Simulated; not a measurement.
# CaMgC2O6, a composed functional: a self-consistent calculation at fixed positions

Program: an electronic-structure code (development build), plane waves with its own PAW datasets. The cell is a known structure type with other elements put in, at an estimated volume, with no exact symmetry. It was generated, and needn't be a real material. It carries a charge of -2 e.

## Input

Lengths are in Å, energies in eV and positions fractional. Keys for the starting density, mixing and convergence are left out.

```yaml
crystal:
  lattice:
    - [2.447057, 4.26458478, -0.00342398]
    - [-2.45654501, 4.27006213, 0.00027918]
    - [-0.00097308, -2.84690567, 5.51172962]
  atoms:
    - { symbol: Ca, position: [0.960591, 0.00129, 0.986763] }
    - { symbol: Mg, position: [0.455045, 0.509114, 0.482491] }
    - { symbol: C, position: [0.236517, 0.238821, 0.738737] }
    - { symbol: C, position: [0.770338, 0.739594, 0.277674] }
    - { symbol: O, position: [0.506207, 0.950112, 0.742717] }
    - { symbol: O, position: [0.284573, 0.492265, 0.719992] }
    - { symbol: O, position: [0.948782, 0.261947, 0.738392] }
    - { symbol: O, position: [0.505086, 0.057064, 0.249845] }
    - { symbol: O, position: [0.711803, 0.506252, 0.273582] }
    - { symbol: O, position: [0.037732, 0.733869, 0.29492] }
kpoints:
  mp_grid: { grid: [5, 5, 3], shift: [0.0, 0.5, 0.5] }
magnetization:
  spin_polarized: false
scf:
  occupations: { method: fermi_dirac }
  lower_state_search: "off"
hamiltonian:
  pseudopotentials: { kind: paw }
  xc:
    exchange: { pbe: { weight: 1.0, kappa: 0.871, mu: 0.1046 } }
    correlation: { pbe: { weight: 1.0, beta: 0.0583 } }
total_charge: -2
basis:
  ecutwfc: 420
```

## Result

- Free energy: -7521.7230 eV per cell, -752.1723 eV per atom (its zero depends on the PAW datasets)
- Energy extrapolated to zero smearing: -7521.6557 eV per cell
- Valence electrons: 66
- k-points at the start of the run: 38
- Spin: not polarised

Electrons near each atom are the smooth valence density's integral over a sphere (radii in Å: Ca 1.40, Mg 1.40, C 1.06, O 0.95). The spheres may overlap, only waves up to 11 Å⁻¹ are summed, and the values aren't ionic charges.

| Atom | Electrons |
|---|---|
| Ca 1 | 8.67 |
| Mg 2 | 9.81 |
| C 3 | 5.11 |
| C 4 | 5.59 |
| O 5 | 5.91 |
| O 6 | 5.83 |
| O 7 | 5.89 |
| O 8 | 5.80 |
| O 9 | 5.97 |
| O 10 | 6.08 |

Long-wave Fourier components of the smooth valence density, as the integral over the cell of the density times exp(-iG·r), in electrons:

| h k l | d, Å | Re | Im |
|---|---|---|---|
| 0 0 1 | 5.511 | -5.45 | 0.00 |
| 1 1 -1 | 4.133 | -4.63 | -1.27 |
| 0 1 0 | 4.122 | -2.42 | 0.04 |
| 1 0 0 | 4.112 | -3.15 | 0.18 |
| 1 1 0 | 3.791 | 3.13 | 3.86 |
| 0 1 -1 | 3.782 | 3.92 | -3.81 |
| 1 0 -1 | 3.781 | 1.02 | 2.43 |
| 1 1 -2 | 2.970 | 22.0 | 0.68 |
| 0 1 1 | 2.966 | 24.1 | 0.05 |
| 1 0 1 | 2.960 | 20.7 | 4.70 |
| 0 0 2 | 2.755 | -15.7 | 3.71 |
| 1 1 1 | 2.613 | 1.49 | -1.41 |
| 1 0 -2 | 2.611 | 3.33 | -2.81 |
| 0 1 -2 | 2.610 | 2.68 | 2.09 |

This state isn't known to be the ground state.
